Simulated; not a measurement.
# Ru2GdB2, PBE: a self-consistent calculation at fixed positions

Program: an electronic-structure code (development build), plane waves with its own PAW datasets. The cell is a known structure type with other elements put in, then strained and with its atoms displaced. It was generated, and needn't be a real material.

## Input

Lengths are in Å, energies in eV and positions fractional. Keys for the starting density, mixing and convergence are left out.

```yaml
crystal:
  lattice:
    - [-0.039359, 3.880469, 0.085124]
    - [3.927459, -0.039359, -0.014296]
    - [1.960514, 1.822522, -4.586719]
  atoms:
    - { symbol: Ru, position: [0.740101, 0.159254, 0.5732], spin: 2, spin_axis: [0.36917, 0.34318, -0.86368] }
    - { symbol: Ru, position: [0.26423, 0.716664, 0.487736], spin: -2, spin_axis: [0.36917, 0.34318, -0.86368] }
    - { symbol: Gd, position: [0.01349, 0.97349, 0.046567], spin: 7, spin_axis: [0.36917, 0.34318, -0.86368] }
    - { symbol: B, position: [0.385182, 0.457967, 0.240996] }
    - { symbol: B, position: [0.597028, 0.583095, 0.770555] }
kpoints:
  mp_grid: { grid: [5, 5, 4], shift: [0.5, 0.0, 0.5] }
magnetization:
  noncollinear: true
  spin_orbit: false
scf:
  occupations: { method: fermi_dirac }
hamiltonian:
  pseudopotentials: { kind: paw }
  xc: pbe
basis:
  ecutwfc: 420
```

## Result

- Free energy: -21401.8795 eV per cell, -4280.3759 eV per atom (its zero depends on the PAW datasets)
- Energy extrapolated to zero smearing: -21401.8208 eV per cell
- Valence electrons: 56
- k-points at the start of the run: 50
- Spin: spinor wavefunctions
- Total spin moment of the cell: about (2.6, 2.4, -6.0) μB

Electrons near each atom are the smooth valence density's integral over a sphere (radii in Å: Ru 1.40, Gd 1.40, B 1.15). The spheres may overlap, only waves up to 11 Å⁻¹ are summed, and the values aren't ionic charges. The spin moments are the program's own, under a smooth weight round each atom that overlaps its neighbours', so an atom can show some of a neighbour's spin and they needn't add up to the total.

| Atom | Electrons | Spin moment (x, y, z), μB |
|---|---|---|
| Ru 1 | 15.36 | -0.02, -0.01, 0.04 |
| Ru 2 | 15.58 | -0.01, -0.01, 0.03 |
| Gd 3 | 15.91 | 2.45, 2.28, -5.74 |
| B 4 | 2.93 | 0.01, 0.01, -0.01 |
| B 5 | 2.85 | 0.00, 0.00, 0.00 |

Long-wave Fourier components of the smooth valence density, as its integral over the cell times exp(-iG·r), in electrons:

| h k l | d, Å | Re | Im |
|---|---|---|---|
| 0 0 1 | 4.619 | -10.6 | 0.67 |
| 1 0 0 | 3.631 | 7.52 | -1.16 |
| 0 1 1 | 3.622 | 12.4 | -0.84 |
| 0 1 0 | 3.605 | 12.4 | 3.96 |
| 1 0 1 | 3.521 | 4.49 | -3.56 |
| 1 -1 0 | 2.787 | -4.74 | 5.14 |
| 1 1 1 | 2.732 | -5.86 | -5.55 |
| 1 0 -1 | 2.463 | 14.6 | 2.80 |
| 0 1 2 | 2.431 | 3.79 | -3.81 |
| 1 -1 -1 | 2.425 | 22.8 | -3.01 |
| 0 1 -1 | 2.415 | 2.48 | -0.02 |
| 1 1 0 | 2.378 | 22.4 | 5.92 |
| 1 0 2 | 2.362 | 13.6 | -7.63 |
| 1 -1 1 | 2.349 | 18.8 | -11.8 |

This state isn't known to be the ground state.
